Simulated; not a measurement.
# Br2Rb2F8, PBE: a self-consistent calculation at fixed positions

Program: an electronic-structure code (development build), plane waves with its own PAW datasets. The cell is strained, with displaced atoms. It was generated, and needn't be a real material.

## Input

Lengths are in Å, energies in eV and positions fractional. Keys for the starting density, mixing and convergence are left out.

```yaml
crystal:
  lattice:
    - [0.150285, 6.188143, 0.027195]
    - [6.156426, 0.150285, 0.079851]
    - [3.080681, 3.144463, -5.670702]
  atoms:
    - { symbol: Br, position: [0.490791, 0.010513, 0.012875] }
    - { symbol: Br, position: [0.027499, 0.506518, 0.995165] }
    - { symbol: Rb, position: [0.271674, 0.238226, 0.491181] }
    - { symbol: Rb, position: [0.748202, 0.724356, 0.509474] }
    - { symbol: F, position: [0.785114, 0.266551, 0.766907] }
    - { symbol: F, position: [0.264973, 0.446301, 0.747873] }
    - { symbol: F, position: [0.471041, 0.96809, 0.751667] }
    - { symbol: F, position: [0.95881, 0.789612, 0.79443] }
    - { symbol: F, position: [0.743294, 0.56583, 0.180581] }
    - { symbol: F, position: [0.222741, 0.706372, 0.22688] }
    - { symbol: F, position: [0.040594, 0.228787, 0.237079] }
    - { symbol: F, position: [0.565098, 0.037956, 0.227957] }
kpoints:
  mp_grid: { grid: [4, 4, 3], shift: [0.0, 0.5, 0.5] }
magnetization:
  spin_polarized: false
scf:
  occupations: { method: fermi_dirac }
  lower_state_search: "off"
hamiltonian:
  pseudopotentials: { kind: paw }
  xc: pbe
basis:
  ecutwfc: 420
```

## Result

- Free energy: -18564.4248 eV per cell, -1547.0354 eV per atom (its zero depends on the PAW datasets)
- Energy extrapolated to zero smearing: -18564.4246 eV per cell
- Valence electrons: 88
- k-points at the start of the run: 24
- Spin: not polarised

Electrons near each atom are the smooth valence density's integral over a sphere (radii in Å: Br 1.40, Rb 1.40, F 0.96). The spheres may overlap, only waves up to 11 Å⁻¹ are summed, and the values aren't ionic charges.

| Atom | Electrons |
|---|---|
| Br 1 | 6.21 |
| Br 2 | 6.89 |
| Rb 3 | 7.50 |
| Rb 4 | 7.48 |
| F 5 | 6.63 |
| F 6 | 6.69 |
| F 7 | 6.63 |
| F 8 | 6.69 |
| F 9 | 6.73 |
| F 10 | 6.62 |
| F 11 | 6.69 |
| F 12 | 6.68 |

Long-wave Fourier components of the smooth valence density, as its integral over the cell times exp(-iG·r), in electrons:

| h k l | d, Å | Re | Im |
|---|---|---|---|
| 0 0 1 | 5.723 | 4.03 | 0.36 |
| 0 1 0 | 5.475 | 0.02 | -0.31 |
| 1 0 0 | 5.457 | 0.87 | 0.28 |
| 1 0 1 | 5.422 | 1.98 | 1.89 |
| 0 1 1 | 5.361 | 0.29 | 2.92 |
| 1 1 1 | 4.470 | -9.58 | 1.71 |
| 1 -1 0 | 4.258 | -10.5 | 0.93 |
| 1 1 0 | 3.564 | -20.2 | 2.44 |
| 1 1 2 | 3.482 | -19.3 | -0.20 |
| 1 -1 1 | 3.436 | -15.3 | -0.48 |
| 1 -1 -1 | 3.396 | -17.0 | -1.70 |
| 0 1 -1 | 3.279 | -1.83 | 1.45 |
| 1 0 -1 | 3.258 | 2.41 | 2.44 |
| 1 0 2 | 3.236 | 0.48 | 4.50 |

This state isn't known to be the ground state.
